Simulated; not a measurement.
# Y4InGe4Ni2, r2SCAN with spin-orbit coupling: a self-consistent calculation at fixed positions

Program: an electronic-structure code (development build), plane waves with its own PAW datasets. The cell is a known structure type with other elements put in, at an estimated volume. It was generated, and needn't be a real material.

## Input

Lengths are in Å, energies in eV and positions fractional. Keys for the starting density, mixing and convergence are left out.

```yaml
crystal:
  lattice:
    - [0.0, 4.305178, 0.0]
    - [7.870807, -2.152589, 0.0]
    - [2.268716, 0.0, -6.791499]
  atoms:
    - { symbol: "Y", position: [0.40907, 0.81814, 0.38928] }
    - { symbol: "Y", position: [0.59093, 0.18186, 0.61072] }
    - { symbol: "Y", position: [0.34474, 0.68948, 0.93673] }
    - { symbol: "Y", position: [0.65526, 0.31052, 0.06327] }
    - { symbol: In, position: [0.0, 0.0, 0.0] }
    - { symbol: Ge, position: [0.20178, 0.40356, 0.73411] }
    - { symbol: Ge, position: [0.79822, 0.59644, 0.26589] }
    - { symbol: Ge, position: [0.0649, 0.1298, 0.33817] }
    - { symbol: Ge, position: [0.9351, 0.8702, 0.66183] }
    - { symbol: Ni, position: [0.21761, 0.43522, 0.3593] }
    - { symbol: Ni, position: [0.78239, 0.56478, 0.6407] }
kpoints:
  mp_grid: { grid: [4, 3, 3], shift: [0.0, 0.0, 0.5] }
magnetization:
  noncollinear: true
  spin_orbit: true
scf:
  occupations: { method: fermi_dirac }
hamiltonian:
  pseudopotentials: { kind: paw_fr }
  xc: r2scan
basis:
  ecutwfc: 500
```

## Result

- Free energy: -49919.9089 eV per cell, -4538.1735 eV per atom (its zero depends on the PAW datasets)
- Energy extrapolated to zero smearing: -49919.8356 eV per cell
- Valence electrons: 149
- k-points at the start of the run: 19
- Spin: spinor wavefunctions, with every site's spin moment under 0.01 μB

Electrons near each atom are the smooth valence density's integral over a sphere (radii in Å: Y 1.40, In 1.40, Ge 1.40, Ni 1.38). The spheres may overlap, only waves up to 11 Å⁻¹ are summed, and the values aren't ionic charges.

| Atom | Electrons |
|---|---|
| Y 1 | 8.84 |
| Y 2 | 8.84 |
| Y 3 | 8.83 |
| Y 4 | 8.83 |
| In 5 | 11.45 |
| Ge 6 | 13.10 |
| Ge 7 | 13.10 |
| Ge 8 | 13.18 |
| Ge 9 | 13.18 |
| Ni 10 | 17.68 |
| Ni 11 | 17.68 |

Long-wave Fourier components of the smooth valence density, as its integral over the cell times exp(-iG·r), in electrons:

| h k l | d, Å | Re | Im |
|---|---|---|---|
| 0 1 0 | 7.465 | -22.5 | 0.00 |
| 0 0 1 | 6.792 | -23.3 | 0.00 |
| 0 1 1 | 6.072 | 4.28 | 0.00 |
| 0 1 -1 | 4.380 | 19.4 | 0.00 |
| 1 0 0 | 4.137 | 23.5 | 0.00 |
| 1 -1 0 | 4.137 | 23.5 | 0.00 |
| 0 2 1 | 3.822 | -18.5 | 0.00 |
| 0 2 0 | 3.733 | 17.8 | 0.00 |
| 1 0 1 | 3.679 | -14.0 | 0.00 |
| 1 -1 -1 | 3.679 | -14.0 | 0.00 |
| 0 1 2 | 3.543 | 25.8 | 0.00 |
| 1 0 -1 | 3.403 | 5.04 | 0.00 |
| 1 -1 1 | 3.403 | 5.04 | 0.00 |
| 0 0 2 | 3.396 | -16.6 | 0.00 |

This state isn't known to be the ground state.
